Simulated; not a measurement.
# Tb2Ge4Ce2H2Co2, PBE: a self-consistent calculation at fixed positions

Program: an electronic-structure code (development build), plane waves with its own PAW datasets. The cell is a stack of two films. It was generated, and needn't be a real material.

## Input

Lengths are in Å, energies in eV and positions fractional. Keys for the starting density, mixing and convergence are left out.

```yaml
crystal:
  lattice:
    - [4.053259, -0.006821, 0.003448]
    - [0.013783, -8.227455, 0.041689]
    - [0.006653, -0.03981, 7.812569]
  atoms:
    - { symbol: Tb, position: [0.777298, 0.270182, 0.159818] }
    - { symbol: Tb, position: [0.29665, 0.892207, 0.216937] }
    - { symbol: Ge, position: [0.763112, 0.646789, 0.093492] }
    - { symbol: Ge, position: [0.279247, 0.526988, 0.26342] }
    - { symbol: Ce, position: [0.488925, 0.91826, 0.82113] }
    - { symbol: Ce, position: [0.987072, 0.266893, 0.569098] }
    - { symbol: H, position: [0.987168, 0.090439, 0.819557] }
    - { symbol: H, position: [0.476777, 0.098009, 0.563079] }
    - { symbol: Ge, position: [0.477545, 0.432882, 0.817819] }
    - { symbol: Ge, position: [0.985779, 0.760057, 0.556181] }
    - { symbol: Co, position: [0.494058, 0.597149, 0.5579] }
    - { symbol: Co, position: [0.971065, 0.586371, 0.818694] }
kpoints:
  mp_grid: { grid: [5, 3, 3], shift: [0.5, 0.5, 0.0] }
magnetization:
  spin_polarized: false
scf:
  occupations: { method: fermi_dirac }
  lower_state_search: "off"
hamiltonian:
  pseudopotentials: { kind: paw }
  xc: pbe
basis:
  ecutwfc: 420
```

## Result

- Free energy: -60495.3708 eV per cell, -5041.2809 eV per atom (its zero depends on the PAW datasets)
- Energy extrapolated to zero smearing: -60494.2703 eV per cell
- Valence electrons: 154
- k-points at the start of the run: 23
- Spin: not polarised

Electrons near each atom are the smooth valence density's integral over a sphere (radii in Å: Tb 1.40, Ge 1.40, Ce 1.40, H 0.66, Co 1.39). The spheres may overlap, only waves up to 11 Å⁻¹ are summed, and the values aren't ionic charges.

| Atom | Electrons |
|---|---|
| Tb 1 | 16.86 |
| Tb 2 | 16.89 |
| Ge 3 | 13.03 |
| Ge 4 | 12.97 |
| Ce 5 | 9.26 |
| Ce 6 | 9.26 |
| H 7 | 0.63 |
| H 8 | 0.62 |
| Ge 9 | 13.02 |
| Ge 10 | 12.96 |
| Co 11 | 16.60 |
| Co 12 | 16.69 |

Long-wave Fourier components of the smooth valence density, as its integral over the cell times exp(-iG·r), in electrons:

| h k l | d, Å | Re | Im |
|---|---|---|---|
| 0 1 0 | 8.227 | -38.5 | 25.6 |
| 0 0 1 | 7.812 | 2.11 | -0.21 |
| 0 1 1 | 5.694 | -4.65 | -20.2 |
| 0 1 -1 | 5.637 | 6.66 | 6.29 |
| 0 2 0 | 4.114 | 2.27 | -7.68 |
| 1 0 0 | 4.053 | -2.96 | 2.03 |
| 0 0 2 | 3.906 | -22.4 | -23.8 |
| 0 2 1 | 3.655 | 18.2 | 17.4 |
| 1 1 0 | 3.641 | 14.5 | -7.38 |
| 1 -1 0 | 3.631 | -9.83 | -9.22 |
| 0 2 -1 | 3.625 | -1.82 | -3.97 |
| 1 0 1 | 3.600 | -8.20 | 16.0 |
| 1 0 -1 | 3.595 | 5.51 | 11.3 |
| 0 1 2 | 3.543 | 4.20 | 2.93 |

This state isn't known to be the ground state.
